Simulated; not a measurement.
# Mn2Ti2O6, PBE +U: a self-consistent calculation at fixed positions

Program: an electronic-structure code (development build), plane waves with its own PAW datasets. The cell matches entry 9007384 of the Crystallography Open Database, at 1.009 times its volume per atom.

## Input

Lengths are in Å, energies in eV and positions fractional. Keys for the starting density, mixing and convergence are left out.

```yaml
crystal:
  lattice:
    - [2.57711604, 1.48790261, 4.77638613]
    - [-2.57711604, 1.48790261, 4.77638613]
    - [0.0, -2.97579518, 4.77638613]
  atoms:
    - { symbol: Mn, position: [0.3602, 0.3602, 0.3602], spin: 4.5 }
    - { symbol: Mn, position: [0.6398, 0.6398, 0.6398], spin: -4.5 }
    - { symbol: Ti, position: [0.1478, 0.1478, 0.1478], spin: 1.0 }
    - { symbol: Ti, position: [0.8522, 0.8522, 0.8522], spin: -1.0 }
    - { symbol: O, position: [0.5626, 0.9518, 0.2134], spin: 0.0 }
    - { symbol: O, position: [0.2134, 0.5626, 0.9518], spin: 0.0 }
    - { symbol: O, position: [0.9518, 0.2134, 0.5626], spin: 0.0 }
    - { symbol: O, position: [0.4374, 0.0482, 0.7866], spin: 0.0 }
    - { symbol: O, position: [0.7866, 0.4374, 0.0482], spin: 0.0 }
    - { symbol: O, position: [0.0482, 0.7866, 0.4374], spin: 0.0 }
kpoints:
  mp_grid: { grid: [4, 4, 4], shift: [0.5, 0.5, 0.5] }
magnetization:
  spin_polarized: true
scf:
  occupations: { method: fermi_dirac }
hamiltonian:
  pseudopotentials: { kind: paw }
  xc: pbe
  hubbard:
    projectors: all-electron-ortho-atomic
    sites: [{ species: Ti, l: d, u_eff: 3.71 }]
basis:
  ecutwfc: 420
```

## Result

- Free energy: -16204.4080 eV per cell, -1620.4408 eV per atom (its zero depends on the PAW datasets)
- Energy extrapolated to zero smearing: -16204.4079 eV per cell
- Valence electrons: 90
- k-points at the start of the run: 12
- Spin: collinear
- Total spin moment of the cell: about 0.0 μB

Electrons near each atom are the smooth valence density's integral over a sphere (radii in Å: Mn 1.40, Ti 1.40, O 0.95). The spheres may overlap, only waves up to 11 Å⁻¹ are summed, and the values aren't ionic charges. The spin moments are the program's own, from other spheres that don't overlap.

| Atom | Electrons | Spin moment, μB |
|---|---|---|
| Mn 1 | 14.15 | 4.00 |
| Mn 2 | 14.15 | -4.00 |
| Ti 3 | 11.97 | -0.01 |
| Ti 4 | 11.97 | 0.01 |
| O 5 | 5.76 | -0.01 |
| O 6 | 5.76 | -0.01 |
| O 7 | 5.76 | -0.01 |
| O 8 | 5.76 | 0.01 |
| O 9 | 5.76 | 0.01 |
| O 10 | 5.76 | 0.01 |

Long-wave Fourier components of the smooth valence density, as its integral over the cell times exp(-iG·r), in electrons:

| h k l | d, Å | Re | Im |
|---|---|---|---|
| 1 1 1 | 4.776 | -0.06 | 0.00 |
| 0 0 1 | 4.262 | -2.11 | 0.00 |
| 0 1 0 | 4.262 | -2.11 | 0.00 |
| 1 0 0 | 4.262 | -2.11 | 0.00 |
| 0 1 1 | 3.789 | -12.3 | 0.00 |
| 1 0 1 | 3.789 | -12.3 | 0.00 |
| 1 1 0 | 3.789 | -12.3 | 0.00 |
| 1 1 2 | 2.794 | -27.6 | 0.00 |
| 1 2 1 | 2.794 | -27.6 | 0.00 |
| 2 1 1 | 2.794 | -27.6 | 0.00 |
| 1 -1 0 | 2.577 | 19.8 | 0.00 |
| 0 1 -1 | 2.577 | 19.8 | 0.00 |
| 1 0 -1 | 2.577 | 19.8 | 0.00 |
| 1 2 2 | 2.412 | 3.52 | 0.00 |

This state isn't known to be the ground state.
